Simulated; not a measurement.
# CaPt, PBE: a self-consistent calculation at fixed positions

Program: an electronic-structure code (development build), plane waves with its own PAW datasets. The cell is a known structure type with other elements put in, then strained and with its atoms displaced. It was generated, and needn't be a real material.

## Input

Lengths are in Å, energies in eV and positions fractional. Keys for the starting density, mixing and convergence are left out.

```yaml
crystal:
  lattice:
    - [-0.017168, 2.899061, 2.829569]
    - [2.703461, 0.034058, 2.778343]
    - [2.776288, 2.920662, -0.038769]
  atoms:
    - { symbol: Ca, position: [0.986847, 0.006276, 0.00338] }
    - { symbol: Pt, position: [0.555547, 0.523521, 0.489675] }
kpoints:
  mp_grid: { grid: [6, 6, 5], shift: [0.0, 0.0, 0.5] }
magnetization:
  spin_polarized: false
scf:
  occupations: { method: fermi_dirac }
  lower_state_search: "off"
hamiltonian:
  pseudopotentials: { kind: paw }
  xc: pbe
basis:
  ecutwfc: 420
```

## Result

- Free energy: -14340.8159 eV per cell, -7170.4079 eV per atom (its zero depends on the PAW datasets)
- Energy extrapolated to zero smearing: -14340.8127 eV per cell
- Valence electrons: 28
- k-points at the start of the run: 92
- Spin: not polarised

Electrons near each atom are the smooth valence density's integral over a sphere (radii in Å: Ca 1.40, Pt 1.40). The spheres may overlap, only waves up to 11 Å⁻¹ are summed, and the values aren't ionic charges.

| Atom | Electrons |
|---|---|
| Ca 1 | 8.73 |
| Pt 2 | 17.05 |

Long-wave Fourier components of the smooth valence density, as its integral over the cell times exp(-iG·r), in electrons:

| h k l | d, Å | Re | Im |
|---|---|---|---|
| 0 0 1 | 3.308 | -5.80 | -0.91 |
| 1 0 0 | 3.274 | -5.06 | 4.57 |
| 1 1 1 | 3.245 | -4.62 | 5.07 |
| 0 1 0 | 3.194 | -5.50 | 1.47 |
| 1 0 1 | 2.892 | 15.6 | -2.64 |
| 1 1 0 | 2.822 | 14.4 | -4.70 |
| 0 1 1 | 2.747 | 15.2 | -1.14 |
| 2 1 1 | 2.025 | 8.29 | -4.24 |
| 0 1 -1 | 2.015 | 9.97 | -1.44 |
| 1 1 2 | 2.012 | 9.66 | -2.32 |
| 1 0 -1 | 2.001 | 9.42 | -2.21 |
| 1 -1 0 | 1.972 | 9.61 | -0.82 |
| 1 2 1 | 1.937 | 8.46 | -3.38 |
| 1 0 2 | 1.745 | -1.91 | 1.15 |

This state isn't known to be the ground state.
